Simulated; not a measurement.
# Pt4Sr2Cd8, r2SCAN: a self-consistent calculation at fixed positions

Program: an electronic-structure code (development build), plane waves with its own PAW datasets. The cell is a slab in vacuum. It was generated, and needn't be a real material.

## Input

Lengths are in Å, energies in eV and positions fractional. Keys for the starting density, mixing and convergence are left out.

```yaml
crystal:
  lattice:
    - [8.173141, 0.0, 0.0]
    - [-0.081942, -4.437597, 0.0]
    - [0.0, 0.0, 20.075952]
  atoms:
    - { symbol: Pt, position: [0.246736, 0.001056, 0.100493] }
    - { symbol: Pt, position: [0.227857, 0.437052, 0.286943] }
    - { symbol: Pt, position: [0.710314, 0.917217, 0.270409] }
    - { symbol: Pt, position: [0.787407, 0.497951, 0.0838] }
    - { symbol: Sr, position: [0.976824, 0.885676, 0.384997] }
    - { symbol: Sr, position: [0.502832, 0.421858, 0.193152] }
    - { symbol: Cd, position: [0.837352, 0.89518, 0.14091] }
    - { symbol: Cd, position: [0.085138, 0.447037, 0.120339] }
    - { symbol: Cd, position: [0.141228, 0.942092, 0.219181] }
    - { symbol: Cd, position: [0.92051, 0.454809, 0.242309] }
    - { symbol: Cd, position: [0.356931, 0.501544, 0.01242] }
    - { symbol: Cd, position: [0.565507, 0.99351, 0.038708] }
    - { symbol: Cd, position: [0.649565, 0.381782, 0.347181] }
    - { symbol: Cd, position: [0.405151, 0.948035, 0.321231] }
kpoints:
  mp_grid: { grid: [3, 4, 1], shift: [0.0, 0.0, 0.0] }
magnetization:
  spin_polarized: false
scf:
  occupations: { method: fermi_dirac }
  lower_state_search: "off"
hamiltonian:
  pseudopotentials: { kind: paw }
  xc: r2scan
basis:
  ecutwfc: 500
```

## Result

- Free energy: -123402.5270 eV per cell, -8814.4662 eV per atom (its zero depends on the PAW datasets)
- Energy extrapolated to zero smearing: -123402.4357 eV per cell
- Valence electrons: 252
- k-points at the start of the run: 7
- Spin: not polarised

Electrons near each atom are the smooth valence density's integral over a sphere (radii in Å: Pt 1.40, Sr 1.40, Cd 1.40). The spheres may overlap, only waves up to 11 Å⁻¹ are summed, and the values aren't ionic charges.

| Atom | Electrons |
|---|---|
| Pt 1 | 17.09 |
| Pt 2 | 17.07 |
| Pt 3 | 17.08 |
| Pt 4 | 17.33 |
| Sr 5 | 7.94 |
| Sr 6 | 8.06 |
| Cd 7 | 19.34 |
| Cd 8 | 19.06 |
| Cd 9 | 19.01 |
| Cd 10 | 18.90 |
| Cd 11 | 18.66 |
| Cd 12 | 18.70 |
| Cd 13 | 18.79 |
| Cd 14 | 18.85 |

Long-wave Fourier components of the smooth valence density, as its integral over the cell times exp(-iG·r), in electrons:

| h k l | d, Å | Re | Im |
|---|---|---|---|
| 0 0 1 | 20.076 | 70.3 | -179 |
| 0 0 2 | 10.038 | -46.4 | -42.2 |
| 1 0 0 | 8.172 | 0.92 | -1.04 |
| 1 0 1 | 7.569 | 3.57 | -25.4 |
| 1 0 -1 | 7.569 | -3.00 | 7.11 |
| 0 0 3 | 6.692 | 35.1 | -13.0 |
| 1 0 2 | 6.337 | -32.1 | -36.7 |
| 1 0 -2 | 6.337 | -26.5 | 30.0 |
| 1 0 3 | 5.177 | -51.6 | 1.86 |
| 1 0 -3 | 5.177 | -70.5 | -10.2 |
| 0 0 4 | 5.019 | 1.48 | -59.4 |
| 0 1 0 | 4.438 | -1.31 | 3.30 |
| 0 1 1 | 4.333 | -3.49 | 0.25 |
| 0 1 -1 | 4.333 | -8.39 | 8.06 |

This state isn't known to be the ground state.
